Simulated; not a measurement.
# Ba2Zn2Se2Pd2, r2SCAN +U with spin-orbit coupling: a self-consistent calculation at fixed positions

Program: an electronic-structure code (development build), plane waves with its own PAW datasets. The cell is a known structure type with other elements put in, then strained and with its atoms displaced. It was generated, and needn't be a real material.

## Input

Lengths are in Å, energies in eV and positions fractional. Keys for the starting density, mixing and convergence are left out.

```yaml
crystal:
  lattice:
    - [4.259331, 0.024681, -0.004672]
    - [2.089627, -6.943209, -0.089326]
    - [0.007214, -0.0828, -6.439818]
  atoms:
    - { symbol: Ba, position: [0.429658, 0.207813, 0.753685] }
    - { symbol: Ba, position: [0.546217, 0.753412, 0.217277] }
    - { symbol: Zn, position: [0.097467, 0.822079, 0.740859] }
    - { symbol: Zn, position: [0.919242, 0.232313, 0.245385] }
    - { symbol: Se, position: [0.672433, 0.616782, 0.762616] }
    - { symbol: Se, position: [0.325746, 0.421715, 0.305882] }
    - { symbol: Pd, position: [0.98163, 0.000634, 0.02356], spin: 1, spin_axis: [0.00112, -0.01286, -0.99992] }
    - { symbol: Pd, position: [0.002186, 0.99032, 0.477799], spin: 1, spin_axis: [0.00112, -0.01286, -0.99992] }
kpoints:
  mp_grid: { grid: [5, 3, 3], shift: [0.0, 0.0, 0.5] }
magnetization:
  noncollinear: true
  spin_orbit: true
scf:
  occupations: { method: fermi_dirac }
hamiltonian:
  pseudopotentials: { kind: paw_fr }
  xc: r2scan
  hubbard:
    projectors: all-electron-ortho-atomic
    sites: [{ species: Pd, l: d, u_eff: 1.1 }]
basis:
  ecutwfc: 500
```

## Result

- Free energy: -43459.7434 eV per cell, -5432.4679 eV per atom (its zero depends on the PAW datasets)
- Energy extrapolated to zero smearing: -43459.7410 eV per cell
- Valence electrons: 112
- k-points at the start of the run: 45
- Spin: spinor wavefunctions, with every site's spin moment under 0.01 μB

Electrons near each atom are the smooth valence density's integral over a sphere (radii in Å: Ba 1.40, Zn 1.40, Se 1.40, Pd 1.40). The spheres may overlap, only waves up to 11 Å⁻¹ are summed, and the values aren't ionic charges.

| Atom | Electrons |
|---|---|
| Ba 1 | 7.40 |
| Ba 2 | 7.48 |
| Zn 3 | 12.13 |
| Zn 4 | 11.77 |
| Se 5 | 15.08 |
| Se 6 | 15.16 |
| Pd 7 | 17.72 |
| Pd 8 | 17.81 |

Eigenvalues of the Hubbard occupation matrices (spin and orbital together):

- Pd 7 4d: 0.97 0.97 0.97 0.97 0.98 0.98 0.99 0.99 0.99 0.99
- Pd 8 4d: 0.97 0.97 0.97 0.97 0.99 0.99 0.99 0.99 0.99 0.99

Long-wave Fourier components of the smooth valence density, as its integral over the cell times exp(-iG·r), in electrons:

| h k l | d, Å | Re | Im |
|---|---|---|---|
| 0 1 0 | 6.954 | 17.3 | 3.11 |
| 0 0 1 | 6.438 | -2.50 | -3.68 |
| 0 1 1 | 4.785 | -19.1 | 3.97 |
| 0 1 -1 | 4.665 | 25.4 | 0.58 |
| 1 0 0 | 4.086 | 22.8 | -0.26 |
| 1 1 0 | 4.059 | 33.9 | -1.64 |
| 0 2 0 | 3.477 | 11.5 | 2.56 |
| 1 0 -1 | 3.458 | 7.91 | 11.2 |
| 1 1 1 | 3.449 | 3.20 | -10.7 |
| 1 0 1 | 3.442 | -7.49 | 2.34 |
| 1 1 -1 | 3.419 | -4.97 | -0.24 |
| 0 0 2 | 3.219 | -21.1 | 6.08 |
| 1 -1 0 | 3.155 | 41.3 | 2.50 |
| 1 2 0 | 3.118 | 37.7 | 3.59 |

This state isn't known to be the ground state.
